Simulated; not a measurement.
# Br2Li2O4H8, r2SCAN: a self-consistent calculation at fixed positions

Program: an electronic-structure code (development build), plane waves with its own PAW datasets. The cell is strained, with displaced atoms. It was generated, and needn't be a real material.

## Input

Lengths are in Å, energies in eV and positions fractional. Keys for the starting density, mixing and convergence are left out.

```yaml
crystal:
  lattice:
    - [5.273048, -0.018678, -0.006606]
    - [2.611951, 5.806995, 0.004851]
    - [0.865429, 2.716591, 5.723499]
  atoms:
    - { symbol: Br, position: [0.283621, 0.095171, 0.207125] }
    - { symbol: Br, position: [0.736164, 0.876139, 0.760171] }
    - { symbol: Li, position: [0.303865, 0.366266, 0.468759] }
    - { symbol: Li, position: [0.658214, 0.642559, 0.508887] }
    - { symbol: O, position: [0.989066, 0.697725, 0.286735] }
    - { symbol: O, position: [0.017424, 0.275892, 0.721247] }
    - { symbol: O, position: [0.595886, 0.493764, 0.28855] }
    - { symbol: O, position: [0.371842, 0.537758, 0.675573] }
    - { symbol: H, position: [0.974032, 0.851846, 0.329056] }
    - { symbol: H, position: [0.032569, 0.147139, 0.678873] }
    - { symbol: H, position: [0.810801, 0.364557, 0.288897] }
    - { symbol: H, position: [0.189955, 0.630279, 0.689199] }
    - { symbol: H, position: [0.559324, 0.622334, 0.13254] }
    - { symbol: H, position: [0.45259, 0.353161, 0.881654] }
    - { symbol: H, position: [0.948841, 0.786241, 0.118403] }
    - { symbol: H, position: [0.04814, 0.253139, 0.860501] }
kpoints:
  mp_grid: { grid: [4, 4, 3], shift: [0.5, 0.5, 0.0] }
magnetization:
  spin_polarized: false
scf:
  occupations: { method: fermi_dirac }
  lower_state_search: "off"
hamiltonian:
  pseudopotentials: { kind: paw }
  xc: r2scan
basis:
  ecutwfc: 500
```

## Result

- Free energy: -8404.5578 eV per cell, -525.2849 eV per atom (its zero depends on the PAW datasets)
- Energy extrapolated to zero smearing: -8404.5578 eV per cell
- Valence electrons: 52
- k-points at the start of the run: 24
- Spin: not polarised

Electrons near each atom are the smooth valence density's integral over a sphere (radii in Å: Br 1.40, Li 1.40, O 0.95, H 0.66). The spheres may overlap, only waves up to 11 Å⁻¹ are summed, and the values aren't ionic charges.

| Atom | Electrons |
|---|---|
| Br 1 | 6.11 |
| Br 2 | 6.13 |
| Li 3 | 3.07 |
| Li 4 | 3.14 |
| O 5 | 5.93 |
| O 6 | 6.16 |
| O 7 | 5.95 |
| O 8 | 5.89 |
| H 9 | 0.76 |
| H 10 | 1.10 |
| H 11 | 0.77 |
| H 12 | 1.20 |
| H 13 | 1.10 |
| H 14 | 0.53 |
| H 15 | 1.03 |
| H 16 | 1.36 |

Long-wave Fourier components of the smooth valence density, as its integral over the cell times exp(-iG·r), in electrons:

| h k l | d, Å | Re | Im |
|---|---|---|---|
| 0 0 1 | 5.721 | -8.24 | -0.45 |
| 0 1 0 | 5.250 | -9.49 | 1.63 |
| 0 1 1 | 5.118 | 12.0 | -0.36 |
| 1 0 0 | 4.808 | 0.88 | -1.17 |
| 1 1 0 | 4.542 | -2.06 | -0.49 |
| 1 1 1 | 4.278 | -3.16 | -1.36 |
| 1 0 -1 | 3.792 | 1.11 | -1.15 |
| 1 0 1 | 3.579 | 2.12 | 2.05 |
| 0 1 -1 | 3.236 | 1.97 | -2.30 |
| 0 1 2 | 3.144 | 0.63 | -0.70 |
| 1 1 -1 | 3.109 | -1.87 | -0.95 |
| 1 2 1 | 3.104 | -0.16 | -0.94 |
| 1 -1 -1 | 3.040 | 17.2 | -2.01 |
| 1 -1 0 | 3.007 | 12.1 | 1.45 |

This state isn't known to be the ground state.
